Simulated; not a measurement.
# O6HfNa2H6, revPBE: a self-consistent calculation at fixed positions

Program: an electronic-structure code (development build), plane waves with its own PAW datasets. The cell matches entry 1522053 of the Crystallography Open Database, at 0.989 times its volume per atom.

## Input

Lengths are in Å, energies in eV and positions fractional. Keys for the starting density, mixing and convergence are left out.

```yaml
crystal:
  lattice:
    - [2.989175, 1.725802, 4.717128]
    - [-2.989175, 1.725802, 4.717128]
    - [0.0, -3.451603, 4.717128]
  atoms:
    - { symbol: O, position: [0.587, 0.866, 0.29] }
    - { symbol: O, position: [0.29, 0.587, 0.866] }
    - { symbol: O, position: [0.866, 0.29, 0.587] }
    - { symbol: O, position: [0.413, 0.134, 0.71] }
    - { symbol: O, position: [0.71, 0.413, 0.134] }
    - { symbol: O, position: [0.134, 0.71, 0.413] }
    - { symbol: Hf, position: [0.5, 0.5, 0.5] }
    - { symbol: Na, position: [0.8323, 0.8324, 0.8323] }
    - { symbol: Na, position: [0.1677, 0.1676, 0.1677] }
    - { symbol: H, position: [0.64, 0.94, 0.37] }
    - { symbol: H, position: [0.37, 0.64, 0.94] }
    - { symbol: H, position: [0.94, 0.37, 0.64] }
    - { symbol: H, position: [0.36, 0.06, 0.63] }
    - { symbol: H, position: [0.63, 0.36, 0.06] }
    - { symbol: H, position: [0.06, 0.63, 0.36] }
kpoints:
  mp_grid: { grid: [4, 4, 4], shift: [0.0, 0.0, 0.0] }
magnetization:
  spin_polarized: false
scf:
  occupations: { method: fermi_dirac }
  lower_state_search: "off"
hamiltonian:
  pseudopotentials: { kind: paw }
  xc: revpbe
basis:
  ecutwfc: 420
```

## Result

- Free energy: -22224.3269 eV per cell, -1481.6218 eV per atom (its zero depends on the PAW datasets)
- Energy extrapolated to zero smearing: -22224.3269 eV per cell
- Valence electrons: 86
- k-points at the start of the run: 36
- Spin: not polarised

Electrons near each atom are the smooth valence density's integral over a sphere (radii in Å: O 0.95, Hf 1.40, Na 1.40, H 0.66). The spheres may overlap, only waves up to 11 Å⁻¹ are summed, and the values aren't ionic charges.

| Atom | Electrons |
|---|---|
| O 1 | 5.89 |
| O 2 | 5.89 |
| O 3 | 5.89 |
| O 4 | 5.89 |
| O 5 | 5.89 |
| O 6 | 5.89 |
| Hf 7 | 24.44 |
| Na 8 | 8.37 |
| Na 9 | 8.37 |
| H 10 | 1.03 |
| H 11 | 1.03 |
| H 12 | 1.03 |
| H 13 | 1.03 |
| H 14 | 1.03 |
| H 15 | 1.03 |

Long-wave Fourier components of the smooth valence density, as its integral over the cell times exp(-iG·r), in electrons:

| h k l | d, Å | Re | Im |
|---|---|---|---|
| 0 0 1 | 4.862 | -19.3 | 0.00 |
| 0 1 0 | 4.862 | -19.3 | 0.00 |
| 1 0 0 | 4.862 | -19.3 | 0.00 |
| 1 1 1 | 4.717 | -34.2 | 0.00 |
| 1 1 0 | 4.178 | 15.9 | 0.00 |
| 0 1 1 | 4.178 | 15.9 | 0.00 |
| 1 0 1 | 4.178 | 15.9 | 0.00 |
| 0 1 -1 | 2.989 | 16.9 | 0.00 |
| 1 0 -1 | 2.989 | 16.9 | 0.00 |
| 1 -1 0 | 2.989 | 16.9 | 0.00 |
| 1 1 2 | 2.921 | 7.68 | 0.00 |
| 1 2 1 | 2.921 | 7.67 | 0.00 |
| 2 1 1 | 2.921 | 7.68 | 0.00 |
| 1 1 -1 | 2.546 | -3.82 | 0.00 |

This state isn't known to be the ground state.
